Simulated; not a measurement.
# Ga2La2As4K4, PBE: a self-consistent calculation at fixed positions

Program: an electronic-structure code (development build), plane waves with its own PAW datasets. The cell is a known structure type with other elements put in, then strained and with its atoms displaced. It was generated, and needn't be a real material.

## Input

Lengths are in Å, energies in eV and positions fractional. Keys for the starting density, mixing and convergence are left out.

```yaml
crystal:
  lattice:
    - [0.005154, -0.007186, 6.60136]
    - [6.731091, -0.013815, 0.005279]
    - [3.347776, 7.410395, -3.306135]
  atoms:
    - { symbol: Ga, position: [0.743351, 0.497516, 0.998574] }
    - { symbol: Ga, position: [0.240653, 0.502283, 0.995849] }
    - { symbol: La, position: [0.248033, 0.997299, 0.992524] }
    - { symbol: La, position: [0.745195, 0.006165, 0.988954] }
    - { symbol: As, position: [0.583733, 0.599598, 0.194781] }
    - { symbol: As, position: [0.396637, 0.399033, 0.80381] }
    - { symbol: As, position: [0.900843, 0.797942, 0.813085] }
    - { symbol: As, position: [0.090449, 0.1912, 0.185121] }
    - { symbol: K, position: [0.812466, 0.411836, 0.650455] }
    - { symbol: K, position: [0.17588, 0.58035, 0.355469] }
    - { symbol: K, position: [0.693596, 0.058177, 0.361002] }
    - { symbol: K, position: [0.320955, 0.92742, 0.657349] }
kpoints:
  mp_grid: { grid: [3, 3, 3], shift: [0.5, 0.0, 0.0] }
magnetization:
  spin_polarized: false
scf:
  occupations: { method: fermi_dirac }
  lower_state_search: "off"
hamiltonian:
  pseudopotentials: { kind: paw }
  xc: pbe
basis:
  ecutwfc: 420
```

## Result

- Free energy: -45646.7047 eV per cell, -3803.8921 eV per atom (its zero depends on the PAW datasets)
- Energy extrapolated to zero smearing: -45646.6005 eV per cell
- Valence electrons: 144
- k-points at the start of the run: 14
- Spin: not polarised

Electrons near each atom are the smooth valence density's integral over a sphere (radii in Å: Ga 1.40, La 1.40, As 1.40, K 1.40). The spheres may overlap, only waves up to 11 Å⁻¹ are summed, and the values aren't ionic charges.

| Atom | Electrons |
|---|---|
| Ga 1 | 12.08 |
| Ga 2 | 12.11 |
| La 3 | 8.44 |
| La 4 | 8.44 |
| As 5 | 14.15 |
| As 6 | 14.19 |
| As 7 | 14.22 |
| As 8 | 14.16 |
| K 9 | 7.87 |
| K 10 | 7.86 |
| K 11 | 7.87 |
| K 12 | 7.88 |

Long-wave Fourier components of the smooth valence density, as its integral over the cell times exp(-iG·r), in electrons:

| h k l | d, Å | Re | Im |
|---|---|---|---|
| 0 0 1 | 7.414 | 43.8 | 2.30 |
| 0 1 0 | 6.138 | -18.8 | 0.32 |
| 0 1 1 | 6.120 | -18.2 | -0.12 |
| 1 0 -1 | 6.035 | 0.67 | -0.44 |
| 1 0 0 | 6.026 | 0.37 | -0.28 |
| 1 1 0 | 4.717 | 4.14 | 0.29 |
| 1 -1 -1 | 4.709 | -0.36 | 0.50 |
| 0 1 -1 | 3.992 | -5.84 | -0.02 |
| 1 1 -1 | 3.988 | 22.6 | 1.07 |
| 1 -1 0 | 3.978 | 22.8 | 1.89 |
| 0 1 2 | 3.976 | -7.97 | -0.20 |
| 1 -1 -2 | 3.973 | -22.4 | 0.25 |
| 1 1 1 | 3.972 | -22.7 | -3.05 |
| 1 0 -2 | 3.961 | 2.95 | 0.25 |

This state isn't known to be the ground state.
